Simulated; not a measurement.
# Cs2O4H6, r2SCAN with spin-orbit coupling: a self-consistent calculation at fixed positions

Program: an electronic-structure code (development build), plane waves with its own PAW datasets. The cell is strained, with displaced atoms. It was generated, and needn't be a real material.

## Input

Lengths are in Å, energies in eV and positions fractional. Keys for the starting density, mixing and convergence are left out.

```yaml
crystal:
  lattice:
    - [-0.035645, 4.374869, -0.028088]
    - [4.246517, -0.035645, -0.160611]
    - [2.388929, 2.21919, -7.595383]
  atoms:
    - { symbol: Cs, position: [0.871958, 0.13883, 0.750171] }
    - { symbol: Cs, position: [0.131387, 0.87983, 0.23837] }
    - { symbol: O, position: [0.69983, 0.467488, 0.085679] }
    - { symbol: O, position: [0.450234, 0.725544, 0.581858] }
    - { symbol: O, position: [0.309936, 0.557431, 0.902437] }
    - { symbol: O, position: [0.528385, 0.302136, 0.413217] }
    - { symbol: H, position: [0.633575, 0.37008, 0.250572] }
    - { symbol: H, position: [0.370085, 0.649186, 0.740525] }
    - { symbol: H, position: [0.508545, 0.492893, 0.993872] }
    - { symbol: H, position: [0.507176, 0.000197, 0.506882] }
    - { symbol: H, position: [0.999188, 0.513189, 0.004697] }
    - { symbol: H, position: [0.492241, 0.499978, 0.501195] }
kpoints:
  mp_grid: { grid: [4, 5, 3], shift: [0.0, 0.5, 0.0] }
magnetization:
  noncollinear: true
  spin_orbit: true
scf:
  occupations: { method: gaussian, width: 0.1564 }
hamiltonian:
  pseudopotentials: { kind: paw_fr }
  xc: r2scan
basis:
  ecutwfc: 500
```

## Result

- Free energy: -13719.4909 eV per cell, -1143.2909 eV per atom (its zero depends on the PAW datasets)
- Energy extrapolated to zero smearing: -13719.4909 eV per cell
- Valence electrons: 48
- k-points at the start of the run: 31
- Spin: spinor wavefunctions, with every site's spin moment under 0.01 μB

Electrons near each atom are the smooth valence density's integral over a sphere (radii in Å: Cs 1.40, O 0.95, H 0.66). The spheres may overlap, only waves up to 11 Å⁻¹ are summed, and the values aren't ionic charges.

| Atom | Electrons |
|---|---|
| Cs 1 | 6.70 |
| Cs 2 | 6.70 |
| O 3 | 5.81 |
| O 4 | 5.90 |
| O 5 | 5.80 |
| O 6 | 5.83 |
| H 7 | 0.78 |
| H 8 | 0.84 |
| H 9 | 0.72 |
| H 10 | 0.90 |
| H 11 | 0.66 |
| H 12 | 0.69 |

Long-wave Fourier components of the smooth valence density, as its integral over the cell times exp(-iG·r), in electrons:

| h k l | d, Å | Re | Im |
|---|---|---|---|
| 0 0 1 | 7.484 | 0.19 | 0.29 |
| 1 0 1 | 4.214 | 8.05 | 0.66 |
| 1 0 0 | 4.183 | -9.43 | -0.63 |
| 0 1 1 | 4.160 | -8.14 | 0.55 |
| 0 1 0 | 3.998 | -8.26 | 0.71 |
| 0 0 2 | 3.742 | 1.94 | -0.22 |
| 0 1 2 | 3.357 | -4.08 | -0.50 |
| 1 0 2 | 3.312 | -5.27 | -0.66 |
| 1 0 -1 | 3.267 | 4.76 | 0.75 |
| 0 1 -1 | 3.115 | -4.22 | 0.40 |
| 1 -1 0 | 3.070 | 0.05 | -0.03 |
| 1 1 1 | 3.017 | 1.11 | -0.03 |
| 1 -1 -1 | 2.886 | 16.3 | 0.65 |
| 1 1 2 | 2.862 | -15.6 | 0.26 |

This state isn't known to be the ground state.
